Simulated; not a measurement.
# TbGe2Co2, PBE: a self-consistent calculation at fixed positions

Program: an electronic-structure code (development build), plane waves with its own PAW datasets. The cell matches entry 1006162 of the Crystallography Open Database, at 1.026 times its volume per atom.

## Input

Lengths are in Å, energies in eV and positions fractional. Keys for the starting density, mixing and convergence are left out.

```yaml
crystal:
  lattice:
    - [-2.00645515, 2.00645515, 5.095559]
    - [2.00645515, -2.00645515, 5.095559]
    - [2.00645515, 2.00645515, -5.095559]
  atoms:
    - { symbol: Tb, position: [0.0, 0.0, 0.0] }
    - { symbol: Ge, position: [0.3725, 0.3725, 0.0] }
    - { symbol: Ge, position: [0.6275, 0.6275, 0.0] }
    - { symbol: Co, position: [0.75, 0.25, 0.5] }
    - { symbol: Co, position: [0.25, 0.75, 0.5] }
kpoints:
  mp_grid: { grid: [5, 5, 6], shift: [0.5, 0.5, 0.0] }
magnetization:
  spin_polarized: true
scf:
  occupations: { method: fermi_dirac }
hamiltonian:
  pseudopotentials: { kind: paw }
  xc: pbe
basis:
  ecutwfc: 420
```

## Result

- Free energy: -28789.0329 eV per cell, -5757.8066 eV per atom (its zero depends on the PAW datasets)
- Energy extrapolated to zero smearing: -28788.8963 eV per cell
- Valence electrons: 81
- k-points at the start of the run: 48
- Spin: collinear
- Total spin moment of the cell: about 6.1 μB

Electrons near each atom are the smooth valence density's integral over a sphere (radii in Å: Tb 1.40, Ge 1.40, Co 1.39). The spheres may overlap, only waves up to 11 Å⁻¹ are summed, and the values aren't ionic charges. The spin moments are the program's own, from other spheres that don't overlap.

| Atom | Electrons | Spin moment, μB |
|---|---|---|
| Tb 1 | 16.73 | 5.85 |
| Ge 2 | 13.34 | -0.01 |
| Ge 3 | 13.34 | -0.01 |
| Co 4 | 16.81 | 0.13 |
| Co 5 | 16.81 | 0.13 |

Long-wave Fourier components of the smooth valence density, as its integral over the cell times exp(-iG·r), in electrons:

| h k l | d, Å | Re | Im |
|---|---|---|---|
| 1 1 -1 | 5.096 | -15.7 | 0.00 |
| 0 1 0 | 3.734 | -1.69 | 0.00 |
| 0 1 -1 | 3.734 | -1.69 | 0.00 |
| 1 0 0 | 3.734 | -1.69 | 0.00 |
| 1 0 -1 | 3.734 | -1.69 | 0.00 |
| 0 0 1 | 2.838 | 5.18 | 0.00 |
| 1 -1 0 | 2.838 | 5.18 | 0.00 |
| 2 1 -2 | 2.593 | 23.2 | 0.00 |
| 1 2 -2 | 2.593 | 23.2 | 0.00 |
| 1 2 -1 | 2.593 | 23.2 | 0.00 |
| 2 1 -1 | 2.593 | 23.2 | 0.00 |
| 2 2 -2 | 2.548 | 15.3 | 0.00 |
| 0 2 -1 | 2.479 | 31.7 | 0.00 |
| 1 1 0 | 2.479 | 31.7 | 0.00 |

This state isn't known to be the ground state. An open f shell has many self-consistent states, and a run often ends in a higher one.
